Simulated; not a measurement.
# Fe2O4H2, r2SCAN: a self-consistent calculation at fixed positions

Program: an electronic-structure code (development build), plane waves with its own PAW datasets. The cell is a known structure type with other elements put in, at an estimated volume. It was generated, and needn't be a real material.

## Input

Lengths are in Å, energies in eV and positions fractional. Keys for the starting density, mixing and convergence are left out.

```yaml
crystal:
  lattice:
    - [1.46268214, 2.53344461, 0.0]
    - [4.38804841, -2.53344461, 0.0]
    - [0.0, -1.68895978, 4.40356177]
  atoms:
    - { symbol: Fe, position: [0.0, 0.0, 0.0], spin: 4.0 }
    - { symbol: Fe, position: [0.5, 0.5, 0.0], spin: 4.0 }
    - { symbol: O, position: [0.4, 0.2, 0.8], spin: 0.0 }
    - { symbol: O, position: [0.9, 0.7, 0.8], spin: 0.0 }
    - { symbol: O, position: [0.11365, 0.29545, 0.2273], spin: 0.0 }
    - { symbol: O, position: [0.61365, 0.79545, 0.2273], spin: 0.0 }
    - { symbol: H, position: [0.2302, 0.2566, 0.4604], spin: 0.0 }
    - { symbol: H, position: [0.7302, 0.7566, 0.4604], spin: 0.0 }
kpoints:
  mp_grid: { grid: [6, 4, 4], shift: [0.0, 0.0, 0.0] }
magnetization:
  spin_polarized: true
scf:
  occupations: { method: methfessel_paxton, width: 0.0251 }
hamiltonian:
  pseudopotentials: { kind: paw }
  xc: r2scan
basis:
  ecutwfc: 500
```

## Result

- Free energy: -11277.8488 eV per cell, -1409.7311 eV per atom (its zero depends on the PAW datasets)
- Energy extrapolated to zero smearing: -11277.8488 eV per cell
- Valence electrons: 58
- k-points at the start of the run: 52 (the crystal's symmetry wasn't imposed)
- Spin: collinear
- Total spin moment of the cell: about 0.0 μB

Electrons near each atom are the smooth valence density's integral over a sphere (radii in Å: Fe 1.40, O 0.95, H 0.66). The spheres may overlap, only waves up to 11 Å⁻¹ are summed, and the values aren't ionic charges. The spin moments are the program's own, from other spheres that don't overlap.

| Atom | Electrons | Spin moment, μB |
|---|---|---|
| Fe 1 | 16.55 | -3.76 |
| Fe 2 | 16.55 | 3.76 |
| O 3 | 5.85 | -0.10 |
| O 4 | 5.85 | 0.10 |
| O 5 | 5.99 | 0.04 |
| O 6 | 5.99 | -0.04 |
| H 7 | 0.94 | 0.00 |
| H 8 | 0.94 | 0.00 |

Long-wave Fourier components of the smooth valence density, as the integral over the cell of the density times exp(-iG·r), in electrons:

| h k l | d, Å | Re | Im |
|---|---|---|---|
| 0 0 1 | 4.404 | 29.8 | -0.72 |
| 1 -1 -1 | 2.488 | 6.14 | -0.32 |
| 0 2 0 | 2.488 | 6.15 | -0.31 |
| 1 1 0 | 2.488 | 6.14 | 0.32 |
| 1 -1 0 | 2.365 | 25.5 | -0.18 |
| 0 2 1 | 2.365 | 25.4 | -0.18 |
| 1 1 -1 | 2.365 | 25.5 | 0.18 |
| 0 0 2 | 2.202 | 6.57 | 2.45 |
| 1 -1 -2 | 2.010 | 8.38 | -1.33 |
| 0 2 -1 | 2.010 | 8.41 | -1.34 |
| 1 1 1 | 2.010 | 8.38 | 1.33 |
| 1 -1 1 | 1.829 | 25.5 | -1.82 |
| 0 2 2 | 1.829 | 25.4 | -1.81 |
| 1 1 -2 | 1.829 | 25.5 | 1.82 |

This state isn't known to be the ground state.
